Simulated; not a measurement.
# Pt3Ce3Mg3, revPBE: a self-consistent calculation at fixed positions

Program: an electronic-structure code (development build), plane waves with its own PAW datasets. The cell is strained, with displaced atoms. It was generated, and needn't be a real material.

## Input

Lengths are in Å, energies in eV and positions fractional. Keys for the starting density, mixing and convergence are left out.

```yaml
crystal:
  lattice:
    - [7.493776, -0.053832, 0.036114]
    - [-3.793508, 6.493334, 0.07562]
    - [0.019794, 0.059287, 4.164094]
  atoms:
    - { symbol: Pt, position: [0.994498, 0.989085, 0.00296] }
    - { symbol: Ce, position: [0.425054, 0.996995, 0.028818] }
    - { symbol: Ce, position: [0.580615, 0.589587, 0.970521] }
    - { symbol: Ce, position: [0.002125, 0.414499, 0.04305] }
    - { symbol: Mg, position: [0.754321, 0.990681, 0.505984] }
    - { symbol: Mg, position: [0.249148, 0.253587, 0.514567] }
    - { symbol: Mg, position: [0.012447, 0.781291, 0.513627] }
    - { symbol: Pt, position: [0.674472, 0.336362, 0.500813] }
    - { symbol: Pt, position: [0.335783, 0.665239, 0.501964] }
kpoints:
  mp_grid: { grid: [3, 3, 4], shift: [0.5, 0.0, 0.0] }
magnetization:
  spin_polarized: false
scf:
  occupations: { method: fermi_dirac }
  lower_state_search: "off"
hamiltonian:
  pseudopotentials: { kind: paw }
  xc: revpbe
basis:
  ecutwfc: 420
```

## Result

- Free energy: -63131.0533 eV per cell, -7014.5615 eV per atom (its zero depends on the PAW datasets)
- Energy extrapolated to zero smearing: -63130.7147 eV per cell
- Valence electrons: 120
- k-points at the start of the run: 19
- Spin: not polarised

Electrons near each atom are the smooth valence density's integral over a sphere (radii in Å: Pt 1.40, Ce 1.40, Mg 1.40). The spheres may overlap, only waves up to 11 Å⁻¹ are summed, and the values aren't ionic charges.

| Atom | Electrons |
|---|---|
| Pt 1 | 17.04 |
| Ce 2 | 9.35 |
| Ce 3 | 9.37 |
| Ce 4 | 9.35 |
| Mg 5 | 9.13 |
| Mg 6 | 9.08 |
| Mg 7 | 9.13 |
| Pt 8 | 16.98 |
| Pt 9 | 17.05 |

Long-wave Fourier components of the smooth valence density, as its integral over the cell times exp(-iG·r), in electrons:

| h k l | d, Å | Re | Im |
|---|---|---|---|
| 1 -1 0 | 6.524 | 3.69 | 1.55 |
| 0 1 0 | 6.464 | 3.52 | 1.94 |
| 1 0 0 | 6.442 | 2.56 | 0.53 |
| 0 0 1 | 4.163 | -17.4 | -0.14 |
| 1 -2 0 | 3.759 | 24.3 | -0.68 |
| 2 -1 0 | 3.747 | 24.5 | -5.21 |
| 1 1 0 | 3.712 | 24.8 | 4.33 |
| 0 1 1 | 3.547 | 11.0 | 0.24 |
| 1 0 1 | 3.533 | 11.8 | -0.51 |
| 1 -1 -1 | 3.519 | 11.1 | -4.06 |
| 1 -1 1 | 3.500 | 12.1 | 3.49 |
| 1 0 -1 | 3.460 | 12.5 | 1.88 |
| 0 1 -1 | 3.455 | 13.5 | 1.30 |
| 2 -2 0 | 3.262 | 3.82 | -0.20 |

This state isn't known to be the ground state.
